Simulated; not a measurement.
# TaO4BrHg2, RPBE with spin-orbit coupling: a self-consistent calculation at fixed positions

Program: an electronic-structure code (development build), plane waves with its own PAW datasets. The cell is a known structure type with other elements put in, at an estimated volume, with no exact symmetry. It was generated, and needn't be a real material.

## Input

Lengths are in Å, energies in eV and positions fractional. Keys for the starting density, mixing and convergence are left out.

```yaml
crystal:
  lattice:
    - [3.6946174, 0.00022949, -0.00020634]
    - [0.00022949, 3.69670493, 0.00029592]
    - [-0.00048615, 0.00069953, 8.7125075]
  atoms:
    - { symbol: Ta, position: [0.014369, 0.02706, 0.002982] }
    - { symbol: O, position: [0.494293, 0.973779, 0.838284] }
    - { symbol: O, position: [0.006102, 0.489703, 0.858678] }
    - { symbol: O, position: [0.455451, 0.9878, 0.157803] }
    - { symbol: O, position: [0.009847, 0.516874, 0.136734] }
    - { symbol: Br, position: [0.995685, 0.01211, 0.506787] }
    - { symbol: Hg, position: [0.480443, 0.473083, 0.742797] }
    - { symbol: Hg, position: [0.481658, 0.456709, 0.271994] }
kpoints:
  mp_grid: { grid: [5, 5, 2], shift: [0.0, 0.0, 0.0] }
magnetization:
  noncollinear: true
  spin_orbit: true
scf:
  occupations: { method: fermi_dirac }
hamiltonian:
  pseudopotentials: { kind: paw_fr }
  xc: rpbe
basis:
  ecutwfc: 420
```

## Result

- Free energy: -42766.1280 eV per cell, -5345.7660 eV per atom (its zero depends on the PAW datasets)
- Energy extrapolated to zero smearing: -42766.1115 eV per cell
- Valence electrons: 84
- k-points at the start of the run: 26
- Spin: spinor wavefunctions, with every site's spin moment under 0.01 μB

Electrons near each atom are the smooth valence density's integral over a sphere (radii in Å: Ta 1.40, O 0.95, Br 1.40, Hg 1.40). The spheres may overlap, only waves up to 11 Å⁻¹ are summed, and the values aren't ionic charges.

| Atom | Electrons |
|---|---|
| Ta 1 | 10.90 |
| O 2 | 5.74 |
| O 3 | 5.75 |
| O 4 | 5.73 |
| O 5 | 5.73 |
| Br 6 | 6.02 |
| Hg 7 | 18.97 |
| Hg 8 | 18.76 |

Long-wave Fourier components of the smooth valence density, as its integral over the cell times exp(-iG·r), in electrons:

| h k l | d, Å | Re | Im |
|---|---|---|---|
| 0 0 1 | 8.713 | 15.6 | 0.40 |
| 0 0 2 | 4.356 | -23.5 | 1.96 |
| 0 1 0 | 3.697 | -16.6 | -6.54 |
| 1 0 0 | 3.695 | -16.7 | -6.08 |
| 0 1 1 | 3.403 | 3.91 | -0.05 |
| 0 1 -1 | 3.403 | 6.06 | 0.90 |
| 1 0 -1 | 3.402 | 8.26 | -1.39 |
| 1 0 1 | 3.401 | 6.35 | -1.80 |
| 0 0 3 | 2.904 | -6.22 | -1.58 |
| 0 1 2 | 2.819 | 30.0 | 0.84 |
| 0 1 -2 | 2.818 | 27.8 | 5.98 |
| 1 0 -2 | 2.818 | 34.4 | 5.55 |
| 1 0 2 | 2.817 | 32.7 | 0.20 |
| 1 1 0 | 2.613 | 12.1 | 4.11 |

This state isn't known to be the ground state.
